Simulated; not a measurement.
# LaNi2Si2, r2SCAN +U: a self-consistent calculation at fixed positions

Program: an electronic-structure code (development build), plane waves with its own PAW datasets. The cell is a known structure type with other elements put in, then strained and with its atoms displaced. It was generated, and needn't be a real material.

## Input

Lengths are in Å, energies in eV and positions fractional. Keys for the starting density, mixing and convergence are left out.

```yaml
crystal:
  lattice:
    - [-0.020796, 4.195303, 0.02934]
    - [4.190519, -0.020796, -0.157625]
    - [2.270716, 2.052659, -4.791547]
  atoms:
    - { symbol: La, position: [0.995151, 0.971284, 0.02855] }
    - { symbol: Ni, position: [0.771696, 0.255817, 0.518629], spin: 2.0 }
    - { symbol: Ni, position: [0.308575, 0.767389, 0.482024], spin: 2.0 }
    - { symbol: Si, position: [0.352367, 0.368668, 0.329783] }
    - { symbol: Si, position: [0.577728, 0.558141, 0.755979] }
kpoints:
  mp_grid: { grid: [5, 5, 4], shift: [0.0, 0.0, 0.0] }
magnetization:
  spin_polarized: true
scf:
  occupations: { method: fermi_dirac }
  lower_state_search: "off"
hamiltonian:
  pseudopotentials: { kind: paw }
  xc: r2scan
  hubbard:
    projectors: all-electron-ortho-atomic
    sites: [{ species: Ni, l: d, u_eff: 4.39 }]
basis:
  ecutwfc: 500
```

## Result

- Free energy: -19232.0110 eV per cell, -3846.4022 eV per atom (its zero depends on the PAW datasets)
- Energy extrapolated to zero smearing: -19231.9590 eV per cell
- Valence electrons: 55
- k-points at the start of the run: 51
- Spin: collinear, with every site's spin moment under 0.01 μB

Electrons near each atom are the smooth valence density's integral over a sphere (radii in Å: La 1.40, Ni 1.38, Si 1.40). The spheres may overlap, only waves up to 11 Å⁻¹ are summed, and the values aren't ionic charges.

| Atom | Electrons |
|---|---|
| La 1 | 8.24 |
| Ni 2 | 18.10 |
| Ni 3 | 18.18 |
| Si 4 | 3.76 |
| Si 5 | 3.61 |

Long-wave Fourier components of the smooth valence density, as its integral over the cell times exp(-iG·r), in electrons:

| h k l | d, Å | Re | Im |
|---|---|---|---|
| 0 0 1 | 4.717 | -26.0 | -0.91 |
| 0 1 1 | 3.936 | 6.92 | -0.11 |
| 1 0 0 | 3.853 | -0.49 | 0.41 |
| 1 0 1 | 3.813 | 3.93 | -0.75 |
| 0 1 0 | 3.718 | 3.62 | 0.22 |
| 1 -1 0 | 2.975 | -21.0 | 4.31 |
| 1 1 1 | 2.948 | -20.2 | 9.28 |
| 0 1 2 | 2.611 | -0.64 | -0.55 |
| 1 -1 -1 | 2.593 | 27.1 | -4.42 |
| 1 1 2 | 2.551 | 25.7 | -8.54 |
| 1 0 -1 | 2.533 | 9.07 | -0.42 |
| 1 0 2 | 2.500 | 6.28 | -1.90 |
| 1 1 0 | 2.451 | 25.7 | -7.12 |
| 1 -1 1 | 2.446 | 26.4 | -5.26 |

This state isn't known to be the ground state.
